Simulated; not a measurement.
# Si2Fe6, PBEsol: a self-consistent calculation at fixed positions

Program: an electronic-structure code (development build), plane waves with its own PAW datasets. The cell is a known structure type with other elements put in, then strained and with its atoms displaced. It was generated, and needn't be a real material.

## Input

Lengths are in Å, energies in eV and positions fractional. Keys for the starting density, mixing and convergence are left out.

```yaml
crystal:
  lattice:
    - [2.952199, -0.005389, -0.001084]
    - [1.484782, -4.763437, 0.00163]
    - [0.002722, 0.003385, -7.443971]
  atoms:
    - { symbol: Si, position: [0.755052, 0.510007, 0.753783] }
    - { symbol: Si, position: [0.261057, 0.469966, 0.259343] }
    - { symbol: Fe, position: [0.423173, 0.150617, 0.753591] }
    - { symbol: Fe, position: [0.571867, 0.840449, 0.2434] }
    - { symbol: Fe, position: [0.140081, 0.726701, 0.937462] }
    - { symbol: Fe, position: [0.852125, 0.266687, 0.43355] }
    - { symbol: Fe, position: [0.875779, 0.26007, 0.063056] }
    - { symbol: Fe, position: [0.115866, 0.720617, 0.567901] }
kpoints:
  mp_grid: { grid: [6, 4, 3], shift: [0.0, 0.0, 0.5] }
magnetization:
  spin_polarized: false
scf:
  occupations: { method: fermi_dirac, width: 0.1122 }
  lower_state_search: "off"
hamiltonian:
  pseudopotentials: { kind: paw }
  xc: pbesol
basis:
  ecutwfc: 420
```

## Result

- Free energy: -27933.3351 eV per cell, -3491.6669 eV per atom (its zero depends on the PAW datasets)
- Energy extrapolated to zero smearing: -27932.9457 eV per cell
- Valence electrons: 104
- k-points at the start of the run: 38
- Spin: not polarised

Electrons near each atom are the smooth valence density's integral over a sphere (radii in Å: Si 1.40, Fe 1.40). The spheres may overlap, only waves up to 11 Å⁻¹ are summed, and the values aren't ionic charges.

| Atom | Electrons |
|---|---|
| Si 1 | 4.27 |
| Si 2 | 4.25 |
| Fe 3 | 15.68 |
| Fe 4 | 15.63 |
| Fe 5 | 15.77 |
| Fe 6 | 15.85 |
| Fe 7 | 15.74 |
| Fe 8 | 15.76 |

Long-wave Fourier components of the smooth valence density, as its integral over the cell times exp(-iG·r), in electrons:

| h k l | d, Å | Re | Im |
|---|---|---|---|
| 0 0 1 | 7.444 | 1.17 | 0.10 |
| 0 1 0 | 4.761 | 3.80 | -0.16 |
| 0 1 -1 | 4.012 | 0.95 | 0.62 |
| 0 1 1 | 4.009 | 1.97 | 0.07 |
| 0 0 2 | 3.722 | 5.91 | -0.38 |
| 0 1 -2 | 2.933 | -16.4 | -0.10 |
| 0 1 2 | 2.931 | -12.4 | -0.81 |
| 1 1 0 | 2.823 | 8.93 | 0.98 |
| 1 0 0 | 2.817 | 9.94 | 0.46 |
| 1 1 1 | 2.640 | -21.3 | -3.26 |
| 1 1 -1 | 2.639 | 21.9 | -0.63 |
| 1 0 1 | 2.635 | 20.0 | -1.25 |
| 1 0 -1 | 2.634 | -20.8 | -2.47 |
| 0 0 3 | 2.481 | -0.29 | -0.03 |

This state isn't known to be the ground state.
